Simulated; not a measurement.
# Cs2TiNaF6, r2SCAN +U: a self-consistent calculation at fixed positions

Program: an electronic-structure code (development build), plane waves with its own PAW datasets. The cell is a known structure type with other elements put in, then strained and with its atoms displaced. It was generated, and needn't be a real material.

## Input

Lengths are in Å, energies in eV and positions fractional. Keys for the starting density, mixing and convergence are left out.

```yaml
crystal:
  lattice:
    - [0.000415, 4.297316, 4.297272]
    - [4.293149, -0.000402, 4.298088]
    - [4.29089, 4.295874, 0.001857]
  atoms:
    - { symbol: Cs, position: [0.244845, 0.264993, 0.227909] }
    - { symbol: Cs, position: [0.72272, 0.757129, 0.778441] }
    - { symbol: Ti, position: [0.976197, 0.00277, 0.030247] }
    - { symbol: Na, position: [0.49246, 0.536505, 0.497189] }
    - { symbol: F, position: [0.766748, 0.232306, 0.199439] }
    - { symbol: F, position: [0.23341, 0.815947, 0.168022] }
    - { symbol: F, position: [0.200977, 0.8115, 0.765584] }
    - { symbol: F, position: [0.771408, 0.222841, 0.78744] }
    - { symbol: F, position: [0.186905, 0.206527, 0.816391] }
    - { symbol: F, position: [0.73511, 0.810608, 0.210441] }
kpoints:
  mp_grid: { grid: [4, 4, 4], shift: [0.0, 0.5, 0.5] }
magnetization:
  spin_polarized: true
scf:
  occupations: { method: fermi_dirac, width: 0.0572 }
hamiltonian:
  pseudopotentials: { kind: paw }
  xc: r2scan
  hubbard:
    projectors: all-electron-ortho-atomic
    sites: [{ species: Ti, l: d, u_eff: 3.89 }]
    double_counting: amf
basis:
  ecutwfc: 500
```

## Result

- Free energy: -20237.9275 eV per cell, -2023.7927 eV per atom (its zero depends on the PAW datasets)
- Energy extrapolated to zero smearing: -20237.9275 eV per cell
- Valence electrons: 81
- k-points at the start of the run: 32
- Spin: collinear
- Total spin moment of the cell: about 1.0 μB

Electrons near each atom are the smooth valence density's integral over a sphere (radii in Å: Cs 1.40, Ti 1.40, Na 1.40, F 0.96). The spheres may overlap, only waves up to 11 Å⁻¹ are summed, and the values aren't ionic charges. The spin moments are the program's own, from other spheres that don't overlap.

| Atom | Electrons | Spin moment, μB |
|---|---|---|
| Cs 1 | 6.72 | 0.00 |
| Cs 2 | 6.73 | 0.00 |
| Ti 3 | 13.44 | 0.57 |
| Na 4 | 8.27 | 0.00 |
| F 5 | 6.86 | 0.02 |
| F 6 | 6.86 | 0.01 |
| F 7 | 6.78 | 0.01 |
| F 8 | 6.79 | 0.01 |
| F 9 | 6.84 | 0.03 |
| F 10 | 6.81 | 0.03 |

Eigenvalues of the Hubbard occupation matrices (spin up; spin down):

- Ti 3 3d: 0.11 0.12 0.20 0.20 0.98; 0.10 0.12 0.13 0.21 0.21

Long-wave Fourier components of the smooth valence density, as its integral over the cell times exp(-iG·r), in electrons:

| h k l | d, Å | Re | Im |
|---|---|---|---|
| 0 1 0 | 4.961 | 12.8 | 0.49 |
| 1 1 1 | 4.960 | 8.86 | 1.27 |
| 1 0 0 | 4.960 | 7.05 | 1.71 |
| 0 0 1 | 4.957 | 15.1 | -1.21 |
| 1 0 1 | 4.297 | 20.0 | 2.57 |
| 1 1 0 | 4.297 | 20.0 | -4.82 |
| 0 1 1 | 4.292 | 19.8 | -3.73 |
| 2 1 1 | 3.039 | 10.4 | -1.05 |
| 0 1 -1 | 3.038 | 13.2 | -1.44 |
| 1 2 1 | 3.038 | 10.9 | -4.72 |
| 1 -1 0 | 3.037 | 10.4 | 3.90 |
| 1 1 2 | 3.036 | 11.5 | -5.74 |
| 1 0 -1 | 3.036 | 10.6 | -1.44 |
| 2 2 1 | 2.591 | -2.03 | 0.96 |

This state isn't known to be the ground state.
